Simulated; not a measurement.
# N2CH2, BLYP: a self-consistent calculation at fixed positions

Program: an electronic-structure code (development build), plane waves with its own PAW datasets. The system is an isolated atom, molecule or cluster in a periodic box.

## Input

Lengths are in Å, energies in eV and positions fractional. Keys for the starting density, mixing and convergence are left out.

```yaml
crystal:
  lattice:
    - [10.423756, 0.0, 0.0]
    - [0.0, 12.291712, 0.0]
    - [0.0, 0.0, 9.681099]
  atoms:
    - { symbol: "N", position: [0.419529662, 0.582335376, 0.480020618] }
    - { symbol: C, position: [0.452038451, 0.477706383, 0.451712654] }
    - { symbol: "N", position: [0.497152658, 0.389990776, 0.454153075] }
    - { symbol: H, position: [0.466645607, 0.644225722, 0.548287346] }
    - { symbol: H, position: [0.580470338, 0.355774278, 0.496922667] }
kpoints:
  mp_grid: { grid: [1, 1, 1], shift: [0.0, 0.0, 0.0] }
magnetization:
  spin_polarized: false
scf:
  occupations: { method: methfessel_paxton, width: 0.0408 }
  lower_state_search: "off"
hamiltonian:
  pseudopotentials: { kind: paw }
  xc: blyp
basis:
  ecutwfc: 420
```

## Result

- Free energy: -1052.1516 eV per cell, -210.4303 eV per atom (its zero depends on the PAW datasets)
- Energy extrapolated to zero smearing: -1052.1516 eV per cell
- Valence electrons: 16
- k-points at the start of the run: 1
- Spin: not polarised

Electrons near each atom are the smooth valence density's integral over a sphere (radii in Å: N 1.02, C 1.06, H 0.66). The spheres may overlap, only waves up to 11 Å⁻¹ are summed, and the values aren't ionic charges.

| Atom | Electrons |
|---|---|
| N 1 | 5.13 |
| C 2 | 4.95 |
| N 3 | 5.55 |
| H 4 | 0.73 |
| H 5 | 0.84 |

Long-wave Fourier components of the smooth valence density, as its integral over the cell times exp(-iG·r), in electrons:

| h k l | d, Å | Re | Im |
|---|---|---|---|
| 0 1 0 | 12.292 | -13.0 | -1.14 |
| 1 0 0 | 10.424 | -14.4 | -3.52 |
| 0 0 1 | 9.681 | -14.8 | -2.98 |
| 1 1 0 | 7.950 | 13.1 | 4.47 |
| 1 -1 0 | 7.950 | 10.3 | 1.72 |
| 0 1 1 | 7.605 | 11.2 | 3.49 |
| 0 1 -1 | 7.605 | 12.9 | -1.51 |
| 1 0 1 | 7.094 | 12.8 | 6.01 |
| 1 0 -1 | 7.094 | 13.8 | 0.54 |
| 0 2 0 | 6.146 | 6.11 | 1.30 |
| 1 1 1 | 6.144 | -10.8 | -6.47 |
| 1 1 -1 | 6.144 | -13.5 | -1.71 |
| 1 -1 1 | 6.144 | -9.87 | -3.87 |
| 1 -1 -1 | 6.144 | -9.11 | 0.53 |

This state isn't known to be the ground state.
